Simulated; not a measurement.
# Sr2CuO2Ge2, r2SCAN with spin-orbit coupling: a self-consistent calculation at fixed positions

Program: an electronic-structure code (development build), plane waves with its own PAW datasets. The cell is a known structure type with other elements put in, at an estimated volume. It was generated, and needn't be a real material.

## Input

Lengths are in Å, energies in eV and positions fractional. Keys for the starting density, mixing and convergence are left out.

```yaml
crystal:
  lattice:
    - [0.0, 3.720561, 0.0]
    - [3.720561, 0.0, 0.0]
    - [1.860281, 1.860281, -7.987414]
  atoms:
    - { symbol: Sr, position: [0.395, 0.395, 0.21] }
    - { symbol: Sr, position: [0.605, 0.605, 0.79] }
    - { symbol: Cu, position: [0.0, 0.0, 0.0], spin: 1, spin_axis: [0.22121, 0.22121, -0.94981] }
    - { symbol: O, position: [0.5, 0.0, 0.0] }
    - { symbol: O, position: [0.0, 0.5, 0.0] }
    - { symbol: Ge, position: [0.147, 0.147, 0.706] }
    - { symbol: Ge, position: [0.853, 0.853, 0.294] }
kpoints:
  mp_grid: { grid: [5, 5, 3], shift: [0.0, 0.0, 0.5] }
magnetization:
  noncollinear: true
  spin_orbit: true
scf:
  occupations: { method: cold, width: 0.0579 }
hamiltonian:
  pseudopotentials: { kind: paw_fr }
  xc: r2scan
basis:
  ecutwfc: 500
```

## Result

- Free energy: -23464.3335 eV per cell, -3352.0476 eV per atom (its zero depends on the PAW datasets)
- Energy extrapolated to zero smearing: -23464.3336 eV per cell
- Valence electrons: 79
- k-points at the start of the run: 24
- Spin: spinor wavefunctions
- Total spin moment of the cell: about (0.1, 0.1, -0.5) μB

Electrons near each atom are the smooth valence density's integral over a sphere (radii in Å: Sr 1.40, Cu 1.40, O 0.95, Ge 1.40). The spheres may overlap, only waves up to 11 Å⁻¹ are summed, and the values aren't ionic charges. The spin moments are the program's own, under a smooth weight round each atom that overlaps its neighbours', so an atom can show some of a neighbour's spin and they needn't add up to the total.

| Atom | Electrons | Spin moment (x, y, z), μB |
|---|---|---|
| Sr 1 | 8.48 | 0.01, 0.01, -0.05 |
| Sr 2 | 8.48 | 0.01, 0.01, -0.05 |
| Cu 3 | 20.16 | -0.04, -0.04, 0.16 |
| O 4 | 5.78 | -0.01, -0.01, 0.04 |
| O 5 | 5.78 | -0.01, -0.01, 0.04 |
| Ge 6 | 13.06 | 0.03, 0.03, -0.13 |
| Ge 7 | 13.06 | 0.03, 0.03, -0.13 |

Long-wave Fourier components of the smooth valence density, as its integral over the cell times exp(-iG·r), in electrons:

| h k l | d, Å | Re | Im |
|---|---|---|---|
| 0 0 1 | 7.987 | 26.9 | 0.00 |
| 0 0 2 | 3.994 | -3.48 | 0.00 |
| 0 1 1 | 3.624 | 19.4 | 0.00 |
| 1 0 1 | 3.624 | 19.4 | 0.00 |
| 0 1 0 | 3.624 | 19.4 | 0.00 |
| 1 0 0 | 3.624 | 19.4 | 0.00 |
| 0 1 2 | 3.050 | 0.10 | 0.00 |
| 1 0 2 | 3.050 | 0.10 | 0.00 |
| 0 1 -1 | 3.050 | 0.10 | 0.00 |
| 1 0 -1 | 3.050 | 0.10 | 0.00 |
| 0 0 3 | 2.663 | 29.7 | 0.00 |
| 1 -1 0 | 2.631 | 30.8 | 0.00 |
| 1 1 1 | 2.631 | 30.8 | 0.00 |
| 1 1 2 | 2.499 | 2.60 | 0.00 |

This state isn't known to be the ground state.
